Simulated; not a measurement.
# O2Na5CNi, a composed functional: a self-consistent calculation at fixed positions

Program: an electronic-structure code (development build), plane waves with its own PAW datasets. The cell is a known structure type with other elements put in, at an estimated volume. It was generated, and needn't be a real material.

## Input

Lengths are in Å, energies in eV and positions fractional. Keys for the starting density, mixing and convergence are left out.

```yaml
crystal:
  lattice:
    - [4.453258, 0.0, 0.0]
    - [0.0, 4.453258, 0.0]
    - [0.0, 0.0, 7.912831]
  atoms:
    - { symbol: O, position: [0.0, 0.0, 0.2191] }
    - { symbol: O, position: [0.0, 0.0, 0.7809] }
    - { symbol: Na, position: [0.0, 0.5, 0.2575] }
    - { symbol: Na, position: [0.5, 0.0, 0.2575] }
    - { symbol: Na, position: [0.0, 0.5, 0.7425] }
    - { symbol: Na, position: [0.5, 0.0, 0.7425] }
    - { symbol: C, position: [0.5, 0.5, 0.5] }
    - { symbol: Na, position: [0.0, 0.0, 0.5] }
    - { symbol: Ni, position: [0.0, 0.0, 0.0] }
kpoints:
  mp_grid: { grid: [3, 3, 1], shift: [0, 0, 0] }
magnetization:
  spin_polarized: false
scf:
  occupations: { method: fermi_dirac }
hamiltonian:
  pseudopotentials: { kind: paw }
  xc: { preset: r2scan0, exx: 0.201 }
basis:
  ecutwfc: 500
```

## Result

The hybrid ran on the mesh above. Its free energy and density were then corrected to a 4×4×3 mesh, by adding the change that an r2SCAN run showed between the two meshes.

- Free energy: -14668.8408 eV per cell, -1629.8712 eV per atom (its zero depends on the PAW datasets)
- Valence electrons: 79
- k-points at the start of the run: 3
- Spin: not polarised

Electrons near each atom are the smooth valence density's integral over a sphere (radii in Å: O 0.95, Na 1.40, C 1.06, Ni 1.38). The spheres may overlap, only waves up to 11 Å⁻¹ are summed, and the values aren't ionic charges.

| Atom | Electrons |
|---|---|
| O 1 | 5.75 |
| O 2 | 5.75 |
| Na 3 | 8.44 |
| Na 4 | 8.44 |
| Na 5 | 8.44 |
| Na 6 | 8.44 |
| C 7 | 3.14 |
| Na 8 | 8.45 |
| Ni 9 | 18.56 |

Long-wave Fourier components of the smooth valence density, as its integral over the cell times exp(-iG·r), in electrons:

| h k l | d, Å | Re | Im |
|---|---|---|---|
| 0 0 1 | 7.913 | 5.58 | 0.00 |
| 0 1 0 | 4.453 | 31.0 | 0.00 |
| 1 0 0 | 4.453 | 31.0 | 0.00 |
| 0 0 2 | 3.956 | -13.5 | 0.00 |
| 0 1 1 | 3.881 | 12.8 | 0.00 |
| 0 1 -1 | 3.881 | 12.8 | 0.00 |
| 1 0 1 | 3.881 | 12.8 | 0.00 |
| 1 0 -1 | 3.881 | 12.8 | 0.00 |
| 1 1 0 | 3.149 | 5.26 | 0.00 |
| 1 -1 0 | 3.149 | 5.26 | 0.00 |
| 0 1 2 | 2.958 | 9.47 | 0.00 |
| 0 1 -2 | 2.958 | 9.47 | 0.00 |
| 1 0 2 | 2.958 | 9.47 | 0.00 |
| 1 0 -2 | 2.958 | 9.47 | 0.00 |

This state isn't known to be the ground state.
